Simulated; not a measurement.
# RbHgN3O6, r2SCAN: a self-consistent calculation at fixed positions

Program: an electronic-structure code (development build), plane waves with its own PAW datasets. The cell is a slab in vacuum. It was generated, and needn't be a real material.

## Input

Lengths are in Å, energies in eV and positions fractional. Keys for the starting density, mixing and convergence are left out.

```yaml
crystal:
  lattice:
    - [5.378364, 0.0, 0.0]
    - [-0.007159, -5.368422, 0.0]
    - [0.0, 0.0, 21.10596358]
  atoms:
    - { symbol: Rb, position: [0.004461, 0.993502, 0.59213028] }
    - { symbol: Hg, position: [0.492317, 0.502292, 0.46716244] }
    - { symbol: "N", position: [0.490051, 0.484356, 0.59272661] }
    - { symbol: "N", position: [0.489463, 0.002856, 0.46707318] }
    - { symbol: "N", position: [0.997507, 0.496718, 0.46578351] }
    - { symbol: O, position: [0.490891, 0.225597, 0.59727022] }
    - { symbol: O, position: [0.497395, 0.765498, 0.59725729] }
    - { symbol: O, position: [0.222646, 0.981852, 0.46823932] }
    - { symbol: O, position: [0.775846, 0.002954, 0.46742568] }
    - { symbol: O, position: [0.000133, 0.487099, 0.40272978] }
    - { symbol: O, position: [0.991556, 0.490304, 0.53487038] }
kpoints:
  mp_grid: { grid: [4, 4, 1], shift: [0.0, 0.0, 0.0] }
magnetization:
  spin_polarized: false
scf:
  occupations: { method: methfessel_paxton, width: 0.0585 }
  lower_state_search: "off"
hamiltonian:
  pseudopotentials: { kind: paw }
  xc: r2scan
efield:
  axis: 3
  dipole_correction: true
  amplitude: 0.067
basis:
  ecutwfc: 500
```

## Result

- Free energy: -21645.0900 eV per cell, -1967.7355 eV per atom (its zero depends on the PAW datasets)
- Energy extrapolated to zero smearing: -21645.0890 eV per cell
- Valence electrons: 80
- k-points at the start of the run: 10
- Spin: not polarised

Electrons near each atom are the smooth valence density's integral over a sphere (radii in Å: Rb 1.40, Hg 1.40, N 1.02, O 0.95). The spheres may overlap, only waves up to 11 Å⁻¹ are summed, and the values aren't ionic charges.

| Atom | Electrons |
|---|---|
| Rb 1 | 7.47 |
| Hg 2 | 18.44 |
| N 3 | 4.89 |
| N 4 | 4.75 |
| N 5 | 5.08 |
| O 6 | 5.59 |
| O 7 | 5.45 |
| O 8 | 5.51 |
| O 9 | 5.40 |
| O 10 | 5.63 |
| O 11 | 5.49 |

Long-wave Fourier components of the smooth valence density, as the integral over the cell of the density times exp(-iG·r), in electrons:

| h k l | d, Å | Re | Im |
|---|---|---|---|
| 0 0 1 | 21.106 | -72.7 | 3.67 |
| 0 0 2 | 10.553 | 53.6 | -3.77 |
| 0 0 3 | 7.035 | -29.5 | -1.39 |
| 1 0 0 | 5.378 | -12.9 | -1.56 |
| 0 1 0 | 5.368 | -13.0 | -0.22 |
| 0 0 4 | 5.277 | 8.10 | 10.8 |
| 1 0 1 | 5.212 | 12.2 | -2.48 |
| 1 0 -1 | 5.212 | 11.7 | 5.27 |
| 0 1 1 | 5.203 | 12.2 | 5.44 |
| 0 1 -1 | 5.203 | 12.3 | -5.16 |
| 1 0 2 | 4.792 | -9.77 | 3.98 |
| 1 0 -2 | 4.792 | -9.12 | -5.89 |
| 0 1 2 | 4.785 | -10.4 | -8.37 |
| 0 1 -2 | 4.785 | -10.4 | 8.50 |

This state isn't known to be the ground state.
